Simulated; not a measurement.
# NaVO3, a composed functional: a self-consistent calculation at fixed positions

Program: an electronic-structure code (development build), plane waves with its own PAW datasets. The cell is a known structure type with other elements put in, at an estimated volume. It was generated, and needn't be a real material.

## Input

Lengths are in Å, energies in eV and positions fractional. Keys for the starting density, mixing and convergence are left out.

```yaml
crystal:
  lattice:
    - [3.822341, 0.0, 0.0]
    - [0.0, 3.822341, 0.0]
    - [0.0, 0.0, 3.822341]
  atoms:
    - { symbol: Na, position: [0.0, 0.0, 0.0] }
    - { symbol: V, position: [0.5, 0.5, 0.5], spin: 2.0 }
    - { symbol: O, position: [0.5, 0.5, 0.0] }
    - { symbol: O, position: [0.0, 0.5, 0.5] }
    - { symbol: O, position: [0.5, 0.0, 0.5] }
kpoints:
  mp_grid: { grid: [3, 3, 3], shift: [0, 0, 0] }
magnetization:
  spin_polarized: true
scf:
  occupations: { method: fermi_dirac }
hamiltonian:
  pseudopotentials: { kind: paw }
  xc: { exchange: pbe, correlation: pbe, exx: { coeff: 0.164 } }
basis:
  ecutwfc: 420
```

## Result

The hybrid ran on the mesh above. Its free energy and density were then corrected to a 5×5×5 mesh, by adding the change that a PBE run showed between the two meshes.

- Free energy: -6103.0205 eV per cell, -1220.6041 eV per atom (its zero depends on the PAW datasets)
- Valence electrons: 40
- k-points at the start of the run: 4
- Spin: collinear, with every site's spin moment under 0.01 μB

Electrons near each atom are the smooth valence density's integral over a sphere (radii in Å: Na 1.40, V 1.40, O 0.95). The spheres may overlap, only waves up to 11 Å⁻¹ are summed, and the values aren't ionic charges.

| Atom | Electrons |
|---|---|
| Na 1 | 8.23 |
| V 2 | 13.33 |
| O 3 | 5.69 |
| O 4 | 5.69 |
| O 5 | 5.69 |

Long-wave Fourier components of the smooth valence density, as the integral over the cell of the density times exp(-iG·r), in electrons:

| h k l | d, Å | Re | Im |
|---|---|---|---|
| 0 0 1 | 3.822 | -7.12 | 0.00 |
| 0 1 0 | 3.822 | -7.12 | 0.00 |
| 1 0 0 | 3.822 | -7.12 | 0.00 |
| 0 1 1 | 2.703 | 9.58 | 0.00 |
| 0 1 -1 | 2.703 | 9.58 | 0.00 |
| 1 0 1 | 2.703 | 9.58 | 0.00 |
| 1 0 -1 | 2.703 | 9.58 | 0.00 |
| 1 1 0 | 2.703 | 9.58 | 0.00 |
| 1 -1 0 | 2.703 | 9.58 | 0.00 |
| 1 1 1 | 2.207 | 9.77 | 0.00 |
| 1 1 -1 | 2.207 | 9.77 | 0.00 |
| 1 -1 1 | 2.207 | 9.77 | 0.00 |
| 1 -1 -1 | 2.207 | 9.77 | 0.00 |
| 0 0 2 | 1.911 | 18.9 | 0.00 |

This state isn't known to be the ground state. A hybrid can settle in a wrong state on a partly filled d or f shell, so these values are doubtful.
